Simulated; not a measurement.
# Rh6Ga6Sc, PBE: a self-consistent calculation at fixed positions

Program: an electronic-structure code (development build), plane waves with its own PAW datasets. The cell is disordered. It was generated, and needn't be a real material.

## Input

Lengths are in Å, energies in eV and positions fractional. Keys for the starting density, mixing and convergence are left out.

```yaml
crystal:
  lattice:
    - [5.345909, -0.732043, 0.085042]
    - [1.284015, 6.986533, -0.024208]
    - [0.00415, -0.115204, 5.37814]
  atoms:
    - { symbol: Rh, position: [0.11797, 0.097276, 0.242037] }
    - { symbol: Rh, position: [0.269076, 0.421366, 0.40223] }
    - { symbol: Ga, position: [0.381893, 0.381791, 0.847087] }
    - { symbol: Ga, position: [0.506741, 0.659173, 0.049596] }
    - { symbol: Ga, position: [0.677838, 0.366661, 0.178943] }
    - { symbol: Ga, position: [0.738358, 0.155841, 0.507826] }
    - { symbol: Sc, position: [0.156566, 0.065063, 0.74212] }
    - { symbol: Ga, position: [0.247224, 0.692802, 0.704114] }
    - { symbol: Ga, position: [0.613794, 0.096637, 0.9231] }
    - { symbol: Rh, position: [0.800978, 0.792467, 0.747391] }
    - { symbol: Rh, position: [0.48493, 0.882866, 0.4052] }
    - { symbol: Rh, position: [0.889249, 0.419569, 0.770729] }
    - { symbol: Rh, position: [0.005667, 0.669634, 0.15437] }
kpoints:
  mp_grid: { grid: [4, 3, 4], shift: [0.0, 0.5, 0.5] }
magnetization:
  spin_polarized: false
scf:
  occupations: { method: fermi_dirac }
  lower_state_search: "off"
hamiltonian:
  pseudopotentials: { kind: paw }
  xc: pbe
basis:
  ecutwfc: 420
```

## Result

- Free energy: -63250.6710 eV per cell, -4865.4362 eV per atom (its zero depends on the PAW datasets)
- Energy extrapolated to zero smearing: -63250.5013 eV per cell
- Valence electrons: 191
- k-points at the start of the run: 24
- Spin: not polarised

Electrons near each atom are the smooth valence density's integral over a sphere (radii in Å: Rh 1.40, Ga 1.40, Sc 1.40). The spheres may overlap, only waves up to 11 Å⁻¹ are summed, and the values aren't ionic charges.

| Atom | Electrons |
|---|---|
| Rh 1 | 16.20 |
| Rh 2 | 16.34 |
| Ga 3 | 12.57 |
| Ga 4 | 12.54 |
| Ga 5 | 12.52 |
| Ga 6 | 12.49 |
| Sc 7 | 9.84 |
| Ga 8 | 12.53 |
| Ga 9 | 12.37 |
| Rh 10 | 16.40 |
| Rh 11 | 16.34 |
| Rh 12 | 16.31 |
| Rh 13 | 16.07 |

Long-wave Fourier components of the smooth valence density, as its integral over the cell times exp(-iG·r), in electrons:

| h k l | d, Å | Re | Im |
|---|---|---|---|
| 0 1 0 | 7.094 | -8.53 | -1.12 |
| 1 0 0 | 5.390 | -4.06 | -0.06 |
| 0 0 1 | 5.377 | 3.84 | 7.11 |
| 1 1 0 | 4.390 | 0.39 | 7.66 |
| 0 1 -1 | 4.338 | -9.20 | 7.31 |
| 0 1 1 | 4.234 | -18.4 | 2.15 |
| 1 -1 0 | 4.199 | -6.60 | 6.88 |
| 1 0 1 | 3.846 | -12.1 | 14.5 |
| 1 0 -1 | 3.768 | 8.57 | 7.28 |
| 0 2 0 | 3.547 | -5.54 | -2.42 |
| 1 1 1 | 3.402 | -7.54 | -5.08 |
| 1 1 -1 | 3.399 | 14.6 | 5.52 |
| 1 -1 1 | 3.360 | 5.87 | -23.8 |
| 1 -1 -1 | 3.261 | 12.2 | -16.9 |

This state isn't known to be the ground state.
